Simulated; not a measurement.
# Cu2La2Se2O2, r2SCAN: a self-consistent calculation at fixed positions

Program: an electronic-structure code (development build), plane waves with its own PAW datasets. The cell is strained, with displaced atoms. It was generated, and needn't be a real material.

## Input

Lengths are in Å, energies in eV and positions fractional. Keys for the starting density, mixing and convergence are left out.

```yaml
crystal:
  lattice:
    - [4.251315, -0.014865, -0.206291]
    - [-0.014865, 4.203225, -0.048724]
    - [-0.446223, -0.105394, 8.551252]
  atoms:
    - { symbol: Cu, position: [0.227021, 0.789064, 0.500074] }
    - { symbol: Cu, position: [0.758626, 0.239369, 0.499368] }
    - { symbol: La, position: [0.233426, 0.255528, 0.147136] }
    - { symbol: La, position: [0.758704, 0.727269, 0.853516] }
    - { symbol: Se, position: [0.241195, 0.263808, 0.673852] }
    - { symbol: Se, position: [0.745152, 0.751609, 0.32498] }
    - { symbol: O, position: [0.247079, 0.758727, 0.010383] }
    - { symbol: O, position: [0.732258, 0.26768, 0.000755] }
kpoints:
  mp_grid: { grid: [4, 4, 2], shift: [0.5, 0.0, 0.5] }
magnetization:
  spin_polarized: false
scf:
  occupations: { method: methfessel_paxton, width: 0.0142 }
hamiltonian:
  pseudopotentials: { kind: paw }
  xc: r2scan
basis:
  ecutwfc: 500
```

## Result

- Free energy: -37897.0138 eV per cell, -4737.1267 eV per atom (its zero depends on the PAW datasets)
- Energy extrapolated to zero smearing: -37897.0138 eV per cell
- Valence electrons: 104
- k-points at the start of the run: 16
- Spin: not polarised

Electrons near each atom are the smooth valence density's integral over a sphere (radii in Å: Cu 1.40, La 1.40, Se 1.40, O 0.95). The spheres may overlap, only waves up to 11 Å⁻¹ are summed, and the values aren't ionic charges.

| Atom | Electrons |
|---|---|
| Cu 1 | 18.47 |
| Cu 2 | 18.46 |
| La 3 | 8.17 |
| La 4 | 8.17 |
| Se 5 | 15.18 |
| Se 6 | 15.17 |
| O 7 | 5.70 |
| O 8 | 5.70 |

Long-wave Fourier components of the smooth valence density, as its integral over the cell times exp(-iG·r), in electrons:

| h k l | d, Å | Re | Im |
|---|---|---|---|
| 0 0 1 | 8.518 | -27.3 | -0.56 |
| 0 0 2 | 4.259 | 25.1 | -0.74 |
| 1 0 0 | 4.235 | 4.07 | 0.15 |
| 0 1 0 | 4.202 | 2.69 | -0.45 |
| 1 0 -1 | 3.954 | -16.4 | -0.80 |
| 0 1 -1 | 3.806 | -19.0 | 2.07 |
| 0 1 1 | 3.732 | 8.20 | -1.06 |
| 1 0 1 | 3.648 | 9.84 | 0.65 |
| 1 0 -2 | 3.166 | 29.7 | 1.05 |
| 0 1 -2 | 3.029 | 29.9 | -0.96 |
| 1 -1 0 | 2.996 | -7.47 | -3.39 |
| 1 1 0 | 2.970 | 8.61 | -1.95 |
| 0 1 2 | 2.955 | -19.4 | -0.09 |
| 1 1 -1 | 2.884 | -14.0 | 1.00 |

This state isn't known to be the ground state.
